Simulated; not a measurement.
# Fe4Ge2O8, PBE +U: a self-consistent calculation at fixed positions

Program: an electronic-structure code (development build), plane waves with its own PAW datasets. The cell is a known structure type with other elements put in, at an estimated volume. It was generated, and needn't be a real material.

## Input

Lengths are in Å, energies in eV and positions fractional. Keys for the starting density, mixing and convergence are left out.

```yaml
crystal:
  lattice:
    - [-2.84130604, 0.0, 4.7773127]
    - [2.84130604, 0.0, 4.7773127]
    - [2.84130604, 5.56503297, 0.0]
  atoms:
    - { symbol: Fe, position: [0.48166, 0.48166, 0.25], spin: 4.0 }
    - { symbol: Fe, position: [0.76834, 0.76834, 0.25], spin: 4.0 }
    - { symbol: Fe, position: [0.51834, 0.51834, 0.75], spin: 4.0 }
    - { symbol: Fe, position: [0.23166, 0.23166, 0.75], spin: 4.0 }
    - { symbol: Ge, position: [0.125, 0.125, 0.25] }
    - { symbol: Ge, position: [0.875, 0.875, 0.75] }
    - { symbol: O, position: [0.32268, 0.13702, 0.09838] }
    - { symbol: O, position: [0.13702, 0.32268, 0.40162] }
    - { symbol: O, position: [0.2646, 0.7757, 0.40162] }
    - { symbol: O, position: [0.7757, 0.2646, 0.09838] }
    - { symbol: O, position: [0.67732, 0.86298, 0.90162] }
    - { symbol: O, position: [0.86298, 0.67732, 0.59838] }
    - { symbol: O, position: [0.7354, 0.2243, 0.59838] }
    - { symbol: O, position: [0.2243, 0.7354, 0.90162] }
kpoints:
  mp_grid: { grid: [4, 4, 3], shift: [0.5, 0.5, 0.0] }
magnetization:
  spin_polarized: true
scf:
  occupations: { method: fermi_dirac }
hamiltonian:
  pseudopotentials: { kind: paw }
  xc: pbe
  hubbard:
    projectors: all-electron-ortho-atomic
    sites: [{ species: Fe, l: d, u_eff: 5.51 }]
basis:
  ecutwfc: 420
```

## Result

- Free energy: -31038.8914 eV per cell, -2217.0637 eV per atom (its zero depends on the PAW datasets)
- Energy extrapolated to zero smearing: -31038.8914 eV per cell
- Valence electrons: 140
- k-points at the start of the run: 24 (the crystal's symmetry wasn't imposed)
- Spin: collinear
- Total spin moment of the cell: about 16.0 μB

Electrons near each atom are the smooth valence density's integral over a sphere (radii in Å: Fe 1.40, Ge 1.40, O 0.95). The spheres may overlap, only waves up to 11 Å⁻¹ are summed, and the values aren't ionic charges. The spin moments are the program's own, from other spheres that don't overlap.

| Atom | Electrons | Spin moment, μB |
|---|---|---|
| Fe 1 | 15.46 | 3.35 |
| Fe 2 | 15.44 | 3.41 |
| Fe 3 | 15.44 | 3.41 |
| Fe 4 | 15.46 | 3.35 |
| Ge 5 | 17.04 | 0.01 |
| Ge 6 | 17.04 | 0.01 |
| O 7 | 5.94 | 0.07 |
| O 8 | 5.94 | 0.07 |
| O 9 | 5.94 | 0.06 |
| O 10 | 5.94 | 0.06 |
| O 11 | 5.94 | 0.06 |
| O 12 | 5.94 | 0.06 |
| O 13 | 5.94 | 0.07 |
| O 14 | 5.94 | 0.07 |

Long-wave Fourier components of the smooth valence density, as its integral over the cell times exp(-iG·r), in electrons:

| h k l | d, Å | Re | Im |
|---|---|---|---|
| 0 1 0 | 4.472 | -4.40 | -0.03 |
| 0 1 1 | 4.472 | 4.40 | 0.03 |
| 1 0 0 | 4.472 | -4.40 | -0.03 |
| 1 0 -1 | 4.472 | -4.40 | -0.03 |
| 1 1 1 | 3.625 | -15.5 | -0.08 |
| 1 1 -1 | 3.625 | 15.5 | 0.08 |
| 0 1 -1 | 2.954 | 8.50 | 0.03 |
| 0 1 2 | 2.954 | -8.50 | -0.03 |
| 1 0 1 | 2.954 | -8.50 | -0.03 |
| 1 0 -2 | 2.954 | -8.50 | -0.03 |
| 0 0 2 | 2.783 | -50.4 | 0.00 |
| 1 2 0 | 2.696 | -44.4 | 0.04 |
| 1 2 1 | 2.696 | -44.4 | 0.04 |
| 2 1 0 | 2.696 | -44.4 | 0.04 |

This state isn't known to be the ground state.
